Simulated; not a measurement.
# K2Se4Nb2, PBE: a self-consistent calculation at fixed positions

Program: an electronic-structure code (development build), plane waves with its own PAW datasets. The cell is strained, with displaced atoms. It was generated, and needn't be a real material.

## Input

Lengths are in Å, energies in eV and positions fractional. Keys for the starting density, mixing and convergence are left out.

```yaml
crystal:
  lattice:
    - [3.453925, 0.000252, -0.000218]
    - [-1.726745, 2.991209, 6.5e-05]
    - [-0.001067, -0.000247, 16.910305]
  atoms:
    - { symbol: K, position: [0.032024, 0.015009, 0.993625] }
    - { symbol: K, position: [0.052549, 0.021945, 0.49703] }
    - { symbol: Se, position: [0.292606, 0.690205, 0.147692] }
    - { symbol: Se, position: [0.707156, 0.350299, 0.648211] }
    - { symbol: Se, position: [0.454495, 0.783152, 0.346073] }
    - { symbol: Se, position: [0.579808, 0.348859, 0.849935] }
    - { symbol: Nb, position: [0.041809, 0.082893, 0.252613] }
    - { symbol: Nb, position: [0.101748, 0.061685, 0.754695] }
kpoints:
  mp_grid: { grid: [6, 6, 1], shift: [0.0, 0.0, 0.5] }
magnetization:
  spin_polarized: false
scf:
  occupations: { method: fermi_dirac }
  lower_state_search: "off"
hamiltonian:
  pseudopotentials: { kind: paw }
  xc: pbe
basis:
  ecutwfc: 420
```

## Result

- Free energy: -34061.5977 eV per cell, -4257.6997 eV per atom (its zero depends on the PAW datasets)
- Energy extrapolated to zero smearing: -34061.5868 eV per cell
- Valence electrons: 108
- k-points at the start of the run: 20
- Spin: not polarised

Electrons near each atom are the smooth valence density's integral over a sphere (radii in Å: K 1.40, Se 1.40, Nb 1.40). The spheres may overlap, only waves up to 11 Å⁻¹ are summed, and the values aren't ionic charges.

| Atom | Electrons |
|---|---|
| K 1 | 7.92 |
| K 2 | 7.90 |
| Se 3 | 15.16 |
| Se 4 | 15.14 |
| Se 5 | 15.33 |
| Se 6 | 15.50 |
| Nb 7 | 11.47 |
| Nb 8 | 11.59 |

Long-wave Fourier components of the smooth valence density, as its integral over the cell times exp(-iG·r), in electrons:

| h k l | d, Å | Re | Im |
|---|---|---|---|
| 0 0 1 | 16.910 | 0.51 | -0.01 |
| 0 0 2 | 8.455 | -26.2 | 1.52 |
| 0 0 3 | 5.637 | -0.11 | 1.35 |
| 0 0 4 | 4.228 | -11.5 | -2.29 |
| 0 0 5 | 3.382 | -1.19 | 0.44 |
| 1 0 0 | 2.991 | -4.22 | -6.27 |
| 0 1 0 | 2.991 | 7.65 | -3.94 |
| 1 -1 0 | 2.991 | 3.71 | -4.69 |
| 1 0 -1 | 2.946 | 21.6 | -6.92 |
| 0 1 -1 | 2.946 | -33.4 | 8.58 |
| 1 0 1 | 2.946 | -20.5 | -7.34 |
| 0 1 1 | 2.946 | 26.5 | -8.09 |
| 1 -1 -1 | 2.945 | -29.1 | -9.36 |
| 1 -1 1 | 2.945 | 34.4 | 4.44 |

This state isn't known to be the ground state.
